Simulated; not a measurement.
# O7Zn2V2, a composed functional: a self-consistent calculation at fixed positions

Program: an electronic-structure code (development build), plane waves with its own PAW datasets. The cell is strained, with displaced atoms. It was generated, and needn't be a real material.

## Input

Lengths are in Å, energies in eV and positions fractional. Keys for the starting density, mixing and convergence are left out.

```yaml
crystal:
  lattice:
    - [3.40649482, 4.1701283, 0.01739816]
    - [3.3908616, -4.15728666, 0.01157924]
    - [1.52714762, -0.00037215, -4.68282098]
  atoms:
    - { symbol: O, position: [0.40076835, 0.40259537, 0.79687786] }
    - { symbol: O, position: [0.5877498, 0.58911958, 0.2106461] }
    - { symbol: O, position: [0.36608655, 0.06474811, 0.29494694] }
    - { symbol: O, position: [0.94123906, 0.63604764, 0.70120699] }
    - { symbol: O, position: [0.63178661, 0.93935171, 0.71222995] }
    - { symbol: O, position: [0.06292983, 0.36826168, 0.29202875] }
    - { symbol: Zn, position: [0.31698194, 0.6790152, 0.50567021] }
    - { symbol: Zn, position: [0.6798088, 0.32028309, 0.50043947] }
    - { symbol: V, position: [0.2172639, 0.21914153, 0.08958338] }
    - { symbol: V, position: [0.77800773, 0.78524986, 0.90778825] }
    - { symbol: O, position: [7.662e-05, 0.99509477, 0.008509] }
kpoints:
  mp_grid: { grid: [4, 4, 4], shift: [0.0, 0.0, 0.0] }
magnetization:
  spin_polarized: false
scf:
  occupations: { method: fermi_dirac }
  lower_state_search: "off"
hamiltonian:
  pseudopotentials: { kind: paw }
  xc: { exchange: r2scan, correlation: pbe }
basis:
  ecutwfc: 500
```

## Result

- Free energy: -16468.8037 eV per cell, -1497.1640 eV per atom (its zero depends on the PAW datasets)
- Energy extrapolated to zero smearing: -16468.8037 eV per cell
- Valence electrons: 92
- k-points at the start of the run: 36
- Spin: not polarised

Electrons near each atom are the smooth valence density's integral over a sphere (radii in Å: O 0.95, Zn 1.40, V 1.40). The spheres may overlap, only waves up to 11 Å⁻¹ are summed, and the values aren't ionic charges.

| Atom | Electrons |
|---|---|
| O 1 | 5.95 |
| O 2 | 5.87 |
| O 3 | 5.86 |
| O 4 | 5.83 |
| O 5 | 5.91 |
| O 6 | 5.87 |
| Zn 7 | 11.34 |
| Zn 8 | 11.30 |
| V 9 | 16.24 |
| V 10 | 15.87 |
| O 11 | 5.97 |

Long-wave Fourier components of the smooth valence density, as the integral over the cell of the density times exp(-iG·r), in electrons:

| h k l | d, Å | Re | Im |
|---|---|---|---|
| 1 0 0 | 5.120 | -5.31 | -0.57 |
| 0 1 0 | 5.100 | -5.24 | -0.18 |
| 0 0 1 | 4.689 | -0.18 | 0.11 |
| 1 -1 0 | 4.164 | 15.9 | 0.30 |
| 1 0 1 | 3.967 | -2.62 | -0.42 |
| 0 1 1 | 3.962 | -2.39 | -0.04 |
| 1 1 0 | 3.236 | -7.14 | 0.84 |
| 1 1 1 | 3.152 | -39.7 | -0.35 |
| 1 -1 -1 | 3.116 | 34.1 | 1.32 |
| 1 -1 1 | 3.111 | 33.2 | 0.20 |
| 1 0 -1 | 3.105 | 25.0 | 0.30 |
| 0 1 -1 | 3.099 | 26.4 | -0.33 |
| 2 0 0 | 2.560 | -11.3 | -0.54 |
| 2 -1 0 | 2.555 | 11.2 | -0.17 |

This state isn't known to be the ground state.
